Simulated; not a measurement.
# Au2Bi4, PBEsol with spin-orbit coupling: a self-consistent calculation at fixed positions

Program: an electronic-structure code (development build), plane waves with its own PAW datasets. The cell is a known structure type with other elements put in, at an estimated volume, with no exact symmetry. It was generated, and needn't be a real material.

## Input

Lengths are in Å, energies in eV and positions fractional. Keys for the starting density, mixing and convergence are left out.

```yaml
crystal:
  lattice:
    - [-0.01266953, -0.03975273, 5.74724834]
    - [3.767759, -3.76943322, 2.89116302]
    - [3.74268466, 3.73168935, -2.90757158]
  atoms:
    - { symbol: Au, position: [0.235163, 0.042427, 0.002741] }
    - { symbol: Au, position: [0.805415, 0.99056, 0.04421] }
    - { symbol: Bi, position: [0.634258, 0.508944, 0.819301] }
    - { symbol: Bi, position: [0.183136, 0.165686, 0.498917] }
    - { symbol: Bi, position: [0.341836, 0.510174, 0.211689] }
    - { symbol: Bi, position: [0.812159, 0.821939, 0.503011] }
kpoints:
  mp_grid: { grid: [4, 4, 4], shift: [0.0, 0.0, 0.0] }
magnetization:
  noncollinear: true
  spin_orbit: true
scf:
  occupations: { method: fermi_dirac }
hamiltonian:
  pseudopotentials: { kind: paw_fr }
  xc: pbesol
basis:
  ecutwfc: 420
```

## Result

- Free energy: -75218.8720 eV per cell, -12536.4787 eV per atom (its zero depends on the PAW datasets)
- Energy extrapolated to zero smearing: -75218.8227 eV per cell
- Valence electrons: 98
- k-points at the start of the run: 36
- Spin: spinor wavefunctions, with every site's spin moment under 0.01 μB

Electrons near each atom are the smooth valence density's integral over a sphere (radii in Å: Au 1.40, Bi 1.40). The spheres may overlap, only waves up to 11 Å⁻¹ are summed, and the values aren't ionic charges.

| Atom | Electrons |
|---|---|
| Au 1 | 17.79 |
| Au 2 | 17.80 |
| Bi 3 | 12.78 |
| Bi 4 | 12.81 |
| Bi 5 | 12.80 |
| Bi 6 | 12.79 |

Long-wave Fourier components of the smooth valence density, as its integral over the cell times exp(-iG·r), in electrons:

| h k l | d, Å | Re | Im |
|---|---|---|---|
| 0 1 0 | 5.320 | 19.1 | -1.43 |
| 0 0 1 | 5.266 | 15.7 | -5.30 |
| 1 1 -1 | 4.583 | -0.19 | -0.33 |
| 1 0 -1 | 4.574 | 6.23 | 1.95 |
| 1 1 0 | 4.554 | 1.41 | -0.94 |
| 1 0 0 | 4.522 | 1.97 | -1.72 |
| 0 1 1 | 3.755 | 11.1 | -6.17 |
| 0 1 -1 | 3.730 | 11.0 | 0.52 |
| 1 2 -1 | 2.910 | 17.9 | 2.88 |
| 1 2 0 | 2.909 | -26.5 | -0.16 |
| 1 -1 -1 | 2.903 | -17.6 | -0.96 |
| 1 0 -2 | 2.901 | 19.0 | 3.92 |
| 1 1 -2 | 2.898 | -28.8 | -4.00 |
| 1 -1 0 | 2.884 | 32.6 | 0.66 |

This state isn't known to be the ground state.
